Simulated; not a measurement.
# LaS2RbSe, a composed functional: a self-consistent calculation at fixed positions

Program: an electronic-structure code (development build), plane waves with its own PAW datasets. The cell is a crystal's, with a point defect. It was generated, and needn't be a real material.

## Input

Lengths are in Å, energies in eV and positions fractional. Keys for the starting density, mixing and convergence are left out.

```yaml
crystal:
  lattice:
    - [4.539638, 0.046584, -0.014207]
    - [-2.229476, 3.884061, 0.021363]
    - [-2.281648, 1.308454, 8.078302]
  atoms:
    - { symbol: La, position: [0.488757, 0.502216, 0.49268] }
    - { symbol: S, position: [0.252003, 0.784205, 0.69997] }
    - { symbol: S, position: [0.77447, 0.230318, 0.294962] }
    - { symbol: Rb, position: [0.997207, 0.990562, 0.993661] }
    - { symbol: Se, position: [0.159027, 0.882652, 0.382511] }
kpoints:
  mp_grid: { grid: [5, 5, 3], shift: [0.5, 0.0, 0.0] }
magnetization:
  spin_polarized: false
scf:
  occupations: { method: fermi_dirac }
  lower_state_search: "off"
hamiltonian:
  pseudopotentials: { kind: paw }
  xc: { exchange: r2scan, correlation: pbe }
basis:
  ecutwfc: 500
```

## Result

- Free energy: -16835.9319 eV per cell, -3367.1864 eV per atom (its zero depends on the PAW datasets)
- Energy extrapolated to zero smearing: -16835.8713 eV per cell
- Valence electrons: 48
- k-points at the start of the run: 38
- Spin: not polarised

Electrons near each atom are the smooth valence density's integral over a sphere (radii in Å: La 1.40, S 1.32, Rb 1.40, Se 1.40). The spheres may overlap, only waves up to 11 Å⁻¹ are summed, and the values aren't ionic charges.

| Atom | Electrons |
|---|---|
| La 1 | 8.35 |
| S 2 | 5.30 |
| S 3 | 5.33 |
| Rb 4 | 7.48 |
| Se 5 | 15.32 |

Long-wave Fourier components of the smooth valence density, as its integral over the cell times exp(-iG·r), in electrons:

| h k l | d, Å | Re | Im |
|---|---|---|---|
| 0 0 1 | 8.066 | -15.8 | -10.3 |
| 0 0 2 | 4.033 | 6.16 | 13.5 |
| 1 0 0 | 3.907 | 7.03 | -11.0 |
| 0 1 0 | 3.852 | 10.2 | 8.76 |
| 1 -1 -1 | 3.846 | 9.99 | 7.04 |
| 1 0 -1 | 3.766 | 5.82 | 12.9 |
| 0 1 1 | 3.726 | 2.37 | -11.3 |
| 1 -1 0 | 3.693 | 1.63 | -11.5 |
| 1 0 1 | 3.311 | 4.07 | 3.52 |
| 1 -1 -2 | 3.286 | 3.56 | -0.22 |
| 0 1 -1 | 3.271 | 3.21 | -0.58 |
| 1 0 -2 | 3.068 | -5.93 | -7.37 |
| 0 1 2 | 3.051 | -4.28 | 9.03 |
| 1 -1 1 | 3.019 | -3.02 | 8.57 |

This state isn't known to be the ground state.
